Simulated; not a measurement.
# Ni2TiSn, PBE with spin-orbit coupling: a self-consistent calculation at fixed positions

Program: an electronic-structure code (development build), plane waves with its own PAW datasets. The cell is strained, with displaced atoms. It was generated, and needn't be a real material.

## Input

Lengths are in Å, energies in eV and positions fractional. Keys for the starting density, mixing and convergence are left out.

```yaml
crystal:
  lattice:
    - [0.030628, 3.155376, 3.013395]
    - [3.195757, 0.024652, 3.019371]
    - [3.197433, 3.163027, 0.022977]
  atoms:
    - { symbol: Ni, position: [0.160631, 0.320885, 0.273021] }
    - { symbol: Ni, position: [0.791258, 0.71166, 0.780106] }
    - { symbol: Ti, position: [0.507582, 0.460785, 0.528847] }
    - { symbol: Sn, position: [0.054761, 0.926568, 0.042956] }
kpoints:
  mp_grid: { grid: [5, 5, 5], shift: [0.0, 0.5, 0.5] }
magnetization:
  noncollinear: true
  spin_orbit: true
scf:
  occupations: { method: gaussian, width: 0.0117 }
hamiltonian:
  pseudopotentials: { kind: paw_fr }
  xc: pbe
basis:
  ecutwfc: 420
```

## Result

- Free energy: -20206.9243 eV per cell, -5051.7311 eV per atom (its zero depends on the PAW datasets)
- Energy extrapolated to zero smearing: -20206.9243 eV per cell
- Valence electrons: 62
- k-points at the start of the run: 63
- Spin: spinor wavefunctions, with every site's spin moment under 0.01 μB

Electrons near each atom are the smooth valence density's integral over a sphere (radii in Å: Ni 1.38, Ti 1.40, Sn 1.40). The spheres may overlap, only waves up to 11 Å⁻¹ are summed, and the values aren't ionic charges.

| Atom | Electrons |
|---|---|
| Ni 1 | 18.02 |
| Ni 2 | 17.77 |
| Ti 3 | 10.93 |
| Sn 4 | 12.62 |

Long-wave Fourier components of the smooth valence density, as the integral over the cell of the density times exp(-iG·r), in electrons:

| h k l | d, Å | Re | Im |
|---|---|---|---|
| 1 1 1 | 3.619 | -1.61 | -1.28 |
| 0 0 1 | 3.583 | 1.56 | -1.12 |
| 0 1 0 | 3.582 | -9.52 | 3.17 |
| 1 0 0 | 3.573 | 12.2 | -0.99 |
| 0 1 1 | 3.181 | -9.64 | 9.28 |
| 1 0 1 | 3.147 | -11.0 | -6.27 |
| 1 1 0 | 3.005 | -12.0 | 1.09 |
| 1 1 2 | 2.249 | 32.8 | -9.79 |
| 1 -1 0 | 2.226 | 25.3 | -1.68 |
| 1 2 1 | 2.195 | 32.0 | -1.61 |
| 2 1 1 | 2.179 | 30.0 | -2.25 |
| 1 0 -1 | 2.174 | 30.6 | 6.75 |
| 0 1 -1 | 2.167 | 29.9 | 7.35 |
| 1 2 2 | 1.917 | -4.00 | 1.56 |

This state isn't known to be the ground state.
